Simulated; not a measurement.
# Br6P2H2, PBE: a self-consistent calculation at fixed positions

Program: an electronic-structure code (development build), plane waves with its own PAW datasets. The cell is a known structure type with other elements put in, then strained and with its atoms displaced. It was generated, and needn't be a real material.

## Input

Lengths are in Å, energies in eV and positions fractional. Keys for the starting density, mixing and convergence are left out.

```yaml
crystal:
  lattice:
    - [3.157988, 5.929908, -0.132403]
    - [-3.280507, 6.000645, -0.15951]
    - [0.031232, -0.194181, 7.425968]
  atoms:
    - { symbol: Br, position: [0.691021, 0.939787, 0.999383] }
    - { symbol: Br, position: [0.052765, 0.639149, 0.496783] }
    - { symbol: Br, position: [0.358715, 0.68891, 0.99861] }
    - { symbol: Br, position: [0.323089, 0.04438, 0.501671] }
    - { symbol: Br, position: [0.939625, 0.366813, 0.99201] }
    - { symbol: Br, position: [0.641279, 0.305392, 0.499648] }
    - { symbol: P, position: [0.659051, 0.673004, 0.085871] }
    - { symbol: P, position: [0.340953, 0.330693, 0.582208] }
    - { symbol: H, position: [0.667776, 0.66687, 0.2345] }
    - { symbol: H, position: [0.339925, 0.322886, 0.735764] }
kpoints:
  mp_grid: { grid: [3, 3, 3], shift: [0.0, 0.0, 0.5] }
magnetization:
  spin_polarized: false
scf:
  occupations: { method: fermi_dirac }
  lower_state_search: "off"
hamiltonian:
  pseudopotentials: { kind: paw }
  xc: pbe
basis:
  ecutwfc: 420
```

## Result

- Free energy: -18236.6272 eV per cell, -1823.6627 eV per atom (its zero depends on the PAW datasets)
- Energy extrapolated to zero smearing: -18236.5044 eV per cell
- Valence electrons: 54
- k-points at the start of the run: 14
- Spin: not polarised

Electrons near each atom are the smooth valence density's integral over a sphere (radii in Å: Br 1.40, P 1.39, H 0.66). The spheres may overlap, only waves up to 11 Å⁻¹ are summed, and the values aren't ionic charges.

| Atom | Electrons |
|---|---|
| Br 1 | 6.27 |
| Br 2 | 6.30 |
| Br 3 | 6.30 |
| Br 4 | 6.27 |
| Br 5 | 6.32 |
| Br 6 | 6.29 |
| P 7 | 6.14 |
| P 8 | 6.05 |
| H 9 | 1.05 |
| H 10 | 1.00 |

Long-wave Fourier components of the smooth valence density, as its integral over the cell times exp(-iG·r), in electrons:

| h k l | d, Å | Re | Im |
|---|---|---|---|
| 0 0 1 | 7.419 | -0.06 | 0.22 |
| 1 1 0 | 5.958 | -5.37 | 0.17 |
| 0 1 0 | 5.714 | -4.96 | 0.60 |
| 1 0 0 | 5.615 | -5.87 | 0.47 |
| 1 1 -1 | 4.764 | 3.83 | -9.86 |
| 0 1 -1 | 4.596 | -4.65 | 9.63 |
| 1 1 1 | 4.535 | -3.62 | -9.52 |
| 1 0 -1 | 4.514 | -3.51 | 9.09 |
| 0 1 1 | 4.461 | 3.81 | 9.42 |
| 1 0 1 | 4.441 | 4.06 | 9.13 |
| 0 0 2 | 3.709 | 24.2 | -4.10 |
| 1 2 0 | 3.413 | -3.98 | -0.35 |
| 2 1 0 | 3.349 | -2.84 | -0.06 |
| 1 1 -2 | 3.223 | -0.87 | -1.46 |

This state isn't known to be the ground state.
